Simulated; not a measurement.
# Os8, PBE: a self-consistent calculation at fixed positions

Program: an electronic-structure code (development build), plane waves with its own PAW datasets. The cell is strained, with displaced atoms. It was generated, and needn't be a real material.

## Input

Lengths are in Å, energies in eV and positions fractional. Keys for the starting density, mixing and convergence are left out.

```yaml
crystal:
  lattice:
    - [2.809237, 4.799865, -0.003356]
    - [-2.850162, 4.823493, -0.015957]
    - [0.009954, -0.008809, 4.465664]
  atoms:
    - { symbol: Os, position: [0.234931, 0.134219, 0.198796], spin: 2, spin_axis: [0.00223, -0.00197, 1.0] }
    - { symbol: Os, position: [0.187887, 0.649919, 0.237396], spin: 2, spin_axis: [0.00223, -0.00197, 1.0] }
    - { symbol: Os, position: [0.729721, 0.13474, 0.254354], spin: 2, spin_axis: [0.00223, -0.00197, 1.0] }
    - { symbol: Os, position: [0.684504, 0.659558, 0.213835], spin: 2, spin_axis: [0.00223, -0.00197, 1.0] }
    - { symbol: Os, position: [0.335818, 0.30926, 0.689045], spin: 2, spin_axis: [0.00223, -0.00197, 1.0] }
    - { symbol: Os, position: [0.33214, 0.852341, 0.730233], spin: 2, spin_axis: [0.00223, -0.00197, 1.0] }
    - { symbol: Os, position: [0.87405, 0.273802, 0.696259], spin: 2, spin_axis: [0.00223, -0.00197, 1.0] }
    - { symbol: Os, position: [0.843726, 0.846974, 0.873683], spin: 2, spin_axis: [0.00223, -0.00197, 1.0] }
kpoints:
  mp_grid: { grid: [4, 4, 4], shift: [0.5, 0.0, 0.5] }
magnetization:
  noncollinear: true
  spin_orbit: false
scf:
  occupations: { method: fermi_dirac, width: 0.0375 }
hamiltonian:
  pseudopotentials: { kind: paw }
  xc: pbe
basis:
  ecutwfc: 420
```

## Result

- Free energy: -91069.9574 eV per cell, -11383.7447 eV per atom (its zero depends on the PAW datasets)
- Energy extrapolated to zero smearing: -91069.9434 eV per cell
- Valence electrons: 128
- k-points at the start of the run: 32
- Spin: spinor wavefunctions, with every site's spin moment under 0.01 μB

Electrons near each atom are the smooth valence density's integral over a sphere (radii in Å: Os 1.40). The spheres may overlap, only waves up to 11 Å⁻¹ are summed, and the values aren't ionic charges.

| Atom | Electrons |
|---|---|
| Os 1 | 15.14 |
| Os 2 | 15.12 |
| Os 3 | 15.42 |
| Os 4 | 15.14 |
| Os 5 | 15.03 |
| Os 6 | 15.09 |
| Os 7 | 15.12 |
| Os 8 | 15.66 |

Long-wave Fourier components of the smooth valence density, as its integral over the cell times exp(-iG·r), in electrons:

| h k l | d, Å | Re | Im |
|---|---|---|---|
| 0 1 0 | 4.896 | 10.9 | -1.86 |
| 1 0 0 | 4.860 | 2.52 | -2.57 |
| 1 1 0 | 4.811 | -0.42 | 0.53 |
| 0 0 1 | 4.466 | 5.66 | -4.21 |
| 0 1 -1 | 3.309 | -0.59 | 8.50 |
| 1 0 1 | 3.291 | 7.91 | 7.04 |
| 0 1 1 | 3.290 | 11.2 | 15.2 |
| 1 0 -1 | 3.285 | -0.34 | 4.24 |
| 1 1 -1 | 3.280 | -9.46 | 2.18 |
| 1 1 1 | 3.267 | -2.17 | 5.01 |
| 1 -1 0 | 2.830 | 1.56 | 3.12 |
| 1 2 0 | 2.801 | 0.74 | -2.21 |
| 2 1 0 | 2.781 | 3.03 | 9.47 |
| 0 2 0 | 2.448 | -23.1 | -6.95 |

This state isn't known to be the ground state.
